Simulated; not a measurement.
# Tb4Pt4Ga4, PBE: a self-consistent calculation at fixed positions

Program: an electronic-structure code (development build), plane waves with its own PAW datasets. The cell is disordered. It was generated, and needn't be a real material.

## Input

Lengths are in Å, energies in eV and positions fractional. Keys for the starting density, mixing and convergence are left out.

```yaml
crystal:
  lattice:
    - [6.169002, -0.472994, 0.378672]
    - [-0.929752, 6.389022, -0.403306]
    - [0.586667, 0.398818, 6.761233]
  atoms:
    - { symbol: Tb, position: [0.256743, 0.372323, 0.037859] }
    - { symbol: Tb, position: [0.287973, 0.885072, 0.903987] }
    - { symbol: Tb, position: [0.189535, 0.737119, 0.378764] }
    - { symbol: Tb, position: [0.732479, 0.853608, 0.271902] }
    - { symbol: Pt, position: [0.010024, 0.458005, 0.727169] }
    - { symbol: Pt, position: [0.796298, 0.996705, 0.7291] }
    - { symbol: Pt, position: [0.699962, 0.62699, 0.898081] }
    - { symbol: Pt, position: [0.027598, 0.217228, 0.426438] }
    - { symbol: Ga, position: [0.402528, 0.167465, 0.494572] }
    - { symbol: Ga, position: [0.430487, 0.568891, 0.64662] }
    - { symbol: Ga, position: [0.629614, 0.245303, 0.16719] }
    - { symbol: Ga, position: [0.743129, 0.449264, 0.455388] }
kpoints:
  mp_grid: { grid: [3, 3, 3], shift: [0.0, 0.5, 0.5] }
magnetization:
  spin_polarized: false
scf:
  occupations: { method: fermi_dirac }
  lower_state_search: "off"
hamiltonian:
  pseudopotentials: { kind: paw }
  xc: pbe
basis:
  ecutwfc: 420
```

## Result

- Free energy: -104982.4954 eV per cell, -8748.5413 eV per atom (its zero depends on the PAW datasets)
- Energy extrapolated to zero smearing: -104980.8546 eV per cell
- Valence electrons: 200
- k-points at the start of the run: 14
- Spin: not polarised

Electrons near each atom are the smooth valence density's integral over a sphere (radii in Å: Tb 1.40, Pt 1.40, Ga 1.40). The spheres may overlap, only waves up to 11 Å⁻¹ are summed, and the values aren't ionic charges.

| Atom | Electrons |
|---|---|
| Tb 1 | 16.96 |
| Tb 2 | 16.84 |
| Tb 3 | 16.96 |
| Tb 4 | 16.92 |
| Pt 5 | 17.13 |
| Pt 6 | 16.85 |
| Pt 7 | 17.04 |
| Pt 8 | 17.16 |
| Ga 9 | 12.17 |
| Ga 10 | 12.30 |
| Ga 11 | 12.03 |
| Ga 12 | 12.37 |

Long-wave Fourier components of the smooth valence density, as its integral over the cell times exp(-iG·r), in electrons:

| h k l | d, Å | Re | Im |
|---|---|---|---|
| 0 0 1 | 6.729 | -14.9 | 7.28 |
| 0 1 0 | 6.306 | -13.4 | 0.01 |
| 1 0 0 | 5.982 | 1.93 | 3.78 |
| 1 -1 0 | 4.920 | 1.52 | 12.9 |
| 1 0 1 | 4.824 | -13.9 | 0.01 |
| 0 1 1 | 4.638 | -10.8 | -0.40 |
| 0 1 -1 | 4.566 | 8.35 | 22.7 |
| 1 -1 1 | 4.186 | -0.48 | -3.15 |
| 1 0 -1 | 4.185 | -15.1 | -8.19 |
| 1 1 0 | 3.926 | -5.90 | -1.66 |
| 1 -1 -1 | 3.787 | 18.7 | -1.69 |
| 1 1 1 | 3.554 | 3.24 | 1.22 |
| 0 0 2 | 3.364 | 2.07 | 24.8 |
| 1 1 -1 | 3.249 | -24.2 | 5.98 |

This state isn't known to be the ground state.
